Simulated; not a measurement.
# Ga2PtLi, revPBE: a self-consistent calculation at fixed positions

Program: an electronic-structure code (development build), plane waves with its own PAW datasets. The cell is a known structure type with other elements put in, then strained and with its atoms displaced. It was generated, and needn't be a real material.

## Input

Lengths are in Å, energies in eV and positions fractional. Keys for the starting density, mixing and convergence are left out.

```yaml
crystal:
  lattice:
    - [0.002004, 3.13145, 3.134656]
    - [3.128404, 0.007214, 3.129446]
    - [3.131369, 3.129204, 0.00425]
  atoms:
    - { symbol: Ga, position: [0.219699, 0.273539, 0.263988] }
    - { symbol: Ga, position: [0.73739, 0.735136, 0.771529] }
    - { symbol: Pt, position: [0.538907, 0.540264, 0.438827] }
    - { symbol: Li, position: [0.044358, 0.978662, 0.031631] }
kpoints:
  mp_grid: { grid: [5, 5, 5], shift: [0.0, 0.5, 0.0] }
magnetization:
  spin_polarized: false
scf:
  occupations: { method: cold, width: 0.0237 }
  lower_state_search: "off"
hamiltonian:
  pseudopotentials: { kind: paw }
  xc: revpbe
basis:
  ecutwfc: 420
```

## Result

- Free energy: -20314.0529 eV per cell, -5078.5132 eV per atom (its zero depends on the PAW datasets)
- Energy extrapolated to zero smearing: -20314.0529 eV per cell
- Valence electrons: 47
- k-points at the start of the run: 63
- Spin: not polarised

Electrons near each atom are the smooth valence density's integral over a sphere (radii in Å: Ga 1.40, Pt 1.40, Li 1.40). The spheres may overlap, only waves up to 11 Å⁻¹ are summed, and the values aren't ionic charges.

| Atom | Electrons |
|---|---|
| Ga 1 | 12.15 |
| Ga 2 | 12.17 |
| Pt 3 | 17.10 |
| Li 4 | 2.97 |

Long-wave Fourier components of the smooth valence density, as its integral over the cell times exp(-iG·r), in electrons:

| h k l | d, Å | Re | Im |
|---|---|---|---|
| 1 1 1 | 3.618 | -9.81 | 0.71 |
| 1 0 0 | 3.615 | -9.19 | 2.66 |
| 0 0 1 | 3.611 | -9.22 | -5.26 |
| 0 1 0 | 3.607 | -12.5 | 3.53 |
| 1 1 0 | 3.130 | -6.61 | -7.67 |
| 0 1 1 | 3.129 | -5.19 | 3.93 |
| 1 0 1 | 3.127 | -5.62 | 0.24 |
| 2 1 1 | 2.215 | 23.0 | -1.56 |
| 1 1 2 | 2.213 | 23.3 | -0.53 |
| 1 0 -1 | 2.213 | 22.0 | -0.86 |
| 1 2 1 | 2.212 | 23.2 | -3.43 |
| 1 -1 0 | 2.210 | 23.3 | 1.80 |
| 0 1 -1 | 2.209 | 22.1 | -2.66 |
| 2 2 1 | 1.889 | -4.76 | 2.49 |

This state isn't known to be the ground state.
